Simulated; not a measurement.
# I2Br4Cs2Pd, r2SCAN: a self-consistent calculation at fixed positions

Program: an electronic-structure code (development build), plane waves with its own PAW datasets. The cell is a known structure type with other elements put in, at an estimated volume. It was generated, and needn't be a real material.

## Input

Lengths are in Å, energies in eV and positions fractional. Keys for the starting density, mixing and convergence are left out.

```yaml
crystal:
  lattice:
    - [-4.172656, 4.172656, 4.605211]
    - [4.172656, -4.172656, 4.605211]
    - [4.172656, 4.172656, -4.605211]
  atoms:
    - { symbol: I, position: [0.34743, 0.34743, 0.0] }
    - { symbol: I, position: [0.65257, 0.65257, 0.0] }
    - { symbol: Br, position: [0.1997, 0.1997, 0.3994] }
    - { symbol: Br, position: [0.1997, 0.8003, 0.0] }
    - { symbol: Br, position: [0.8003, 0.8003, 0.6006] }
    - { symbol: Br, position: [0.8003, 0.1997, 0.0] }
    - { symbol: Cs, position: [0.75, 0.25, 0.5] }
    - { symbol: Cs, position: [0.25, 0.75, 0.5] }
    - { symbol: Pd, position: [0.0, 0.0, 0.0] }
kpoints:
  mp_grid: { grid: [3, 3, 3], shift: [0.0, 0.0, 0.0] }
magnetization:
  spin_polarized: false
scf:
  occupations: { method: fermi_dirac }
  lower_state_search: "off"
hamiltonian:
  pseudopotentials: { kind: paw }
  xc: r2scan
basis:
  ecutwfc: 500
```

## Result

- Free energy: -44594.8304 eV per cell, -4954.9812 eV per atom (its zero depends on the PAW datasets)
- Energy extrapolated to zero smearing: -44594.8284 eV per cell
- Valence electrons: 98
- k-points at the start of the run: 6
- Spin: not polarised

Electrons near each atom are the smooth valence density's integral over a sphere (radii in Å: I 1.40, Br 1.40, Cs 1.40, Pd 1.40). The spheres may overlap, only waves up to 11 Å⁻¹ are summed, and the values aren't ionic charges.

| Atom | Electrons |
|---|---|
| I 1 | 15.00 |
| I 2 | 15.00 |
| Br 3 | 6.19 |
| Br 4 | 6.19 |
| Br 5 | 6.19 |
| Br 6 | 6.19 |
| Cs 7 | 6.68 |
| Cs 8 | 6.68 |
| Pd 9 | 17.56 |

Long-wave Fourier components of the smooth valence density, as its integral over the cell times exp(-iG·r), in electrons:

| h k l | d, Å | Re | Im |
|---|---|---|---|
| 0 1 0 | 6.184 | 6.20 | 0.00 |
| 0 1 -1 | 6.184 | 6.20 | 0.00 |
| 1 0 0 | 6.184 | 6.20 | 0.00 |
| 1 0 -1 | 6.184 | 6.20 | 0.00 |
| 0 0 1 | 5.901 | 34.1 | 0.00 |
| 1 -1 0 | 5.901 | 34.1 | 0.00 |
| 1 1 -1 | 4.605 | 14.2 | 0.00 |
| 1 -1 1 | 4.173 | 34.5 | 0.00 |
| 1 -1 -1 | 4.173 | 34.5 | 0.00 |
| 0 2 -1 | 3.631 | 14.8 | 0.00 |
| 1 1 0 | 3.631 | 14.8 | 0.00 |
| 1 1 -2 | 3.631 | 14.8 | 0.00 |
| 2 0 -1 | 3.631 | 14.8 | 0.00 |
| 0 1 1 | 3.459 | -3.83 | 0.00 |

This state isn't known to be the ground state.
